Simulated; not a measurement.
# Lu2C6P2, PBE with spin-orbit coupling: a self-consistent calculation at fixed positions

Program: an electronic-structure code (development build), plane waves with its own PAW datasets. The cell is a known structure type with other elements put in, at an estimated volume. It was generated, and needn't be a real material.

## Input

Lengths are in Å, energies in eV and positions fractional. Keys for the starting density, mixing and convergence are left out.

```yaml
crystal:
  lattice:
    - [2.62253, 4.54235, 0.0]
    - [-2.62253, 4.54235, 0.0]
    - [-2.62253, 1.514113, 5.766545]
  atoms:
    - { symbol: Lu, position: [0.0, 0.0, 0.0] }
    - { symbol: Lu, position: [0.5, 0.0, 0.5] }
    - { symbol: C, position: [0.9713, 0.7787, 0.75] }
    - { symbol: C, position: [0.25, 0.2213, 0.75] }
    - { symbol: C, position: [0.5287, 0.5, 0.75] }
    - { symbol: C, position: [0.0287, 0.2213, 0.25] }
    - { symbol: C, position: [0.75, 0.7787, 0.25] }
    - { symbol: C, position: [0.4713, 0.5, 0.25] }
    - { symbol: P, position: [0.25, 0.5, 0.75] }
    - { symbol: P, position: [0.75, 0.5, 0.25] }
kpoints:
  mp_grid: { grid: [4, 5, 3], shift: [0.5, 0.0, 0.0] }
magnetization:
  noncollinear: true
  spin_orbit: true
scf:
  occupations: { method: fermi_dirac, width: 0.0157 }
hamiltonian:
  pseudopotentials: { kind: paw_fr }
  xc: pbe
basis:
  ecutwfc: 420
```

## Result

- Free energy: -32496.0054 eV per cell, -3249.6005 eV per atom (its zero depends on the PAW datasets)
- Energy extrapolated to zero smearing: -32496.0027 eV per cell
- Valence electrons: 84
- k-points at the start of the run: 30
- Spin: spinor wavefunctions, with every site's spin moment under 0.01 μB

Electrons near each atom are the smooth valence density's integral over a sphere (radii in Å: Lu 1.40, C 1.06, P 1.39). The spheres may overlap, only waves up to 11 Å⁻¹ are summed, and the values aren't ionic charges.

| Atom | Electrons |
|---|---|
| Lu 1 | 23.00 |
| Lu 2 | 23.00 |
| C 3 | 4.13 |
| C 4 | 4.13 |
| C 5 | 4.13 |
| C 6 | 4.13 |
| C 7 | 4.13 |
| C 8 | 4.13 |
| P 9 | 7.86 |
| P 10 | 7.86 |

Long-wave Fourier components of the smooth valence density, as its integral over the cell times exp(-iG·r), in electrons:

| h k l | d, Å | Re | Im |
|---|---|---|---|
| 1 1 1 | 4.022 | 30.2 | 0.00 |
| 0 1 0 | 4.022 | 30.2 | 0.00 |
| 1 0 -1 | 4.022 | 30.2 | 0.00 |
| 0 1 2 | 3.132 | 42.3 | 0.00 |
| 1 1 -1 | 3.132 | 42.3 | 0.00 |
| 1 0 1 | 3.132 | 42.3 | 0.00 |
| 0 0 2 | 2.883 | 16.2 | 0.00 |
| 1 2 1 | 2.623 | 28.7 | 0.00 |
| 1 -1 -1 | 2.623 | 28.7 | 0.00 |
| 2 1 0 | 2.623 | 28.7 | 0.00 |
| 1 2 2 | 2.387 | 8.33 | 0.00 |
| 1 2 0 | 2.387 | -8.34 | 0.00 |
| 1 -1 -2 | 2.387 | -8.33 | 0.00 |
| 1 -1 0 | 2.387 | 8.33 | 0.00 |

This state isn't known to be the ground state.
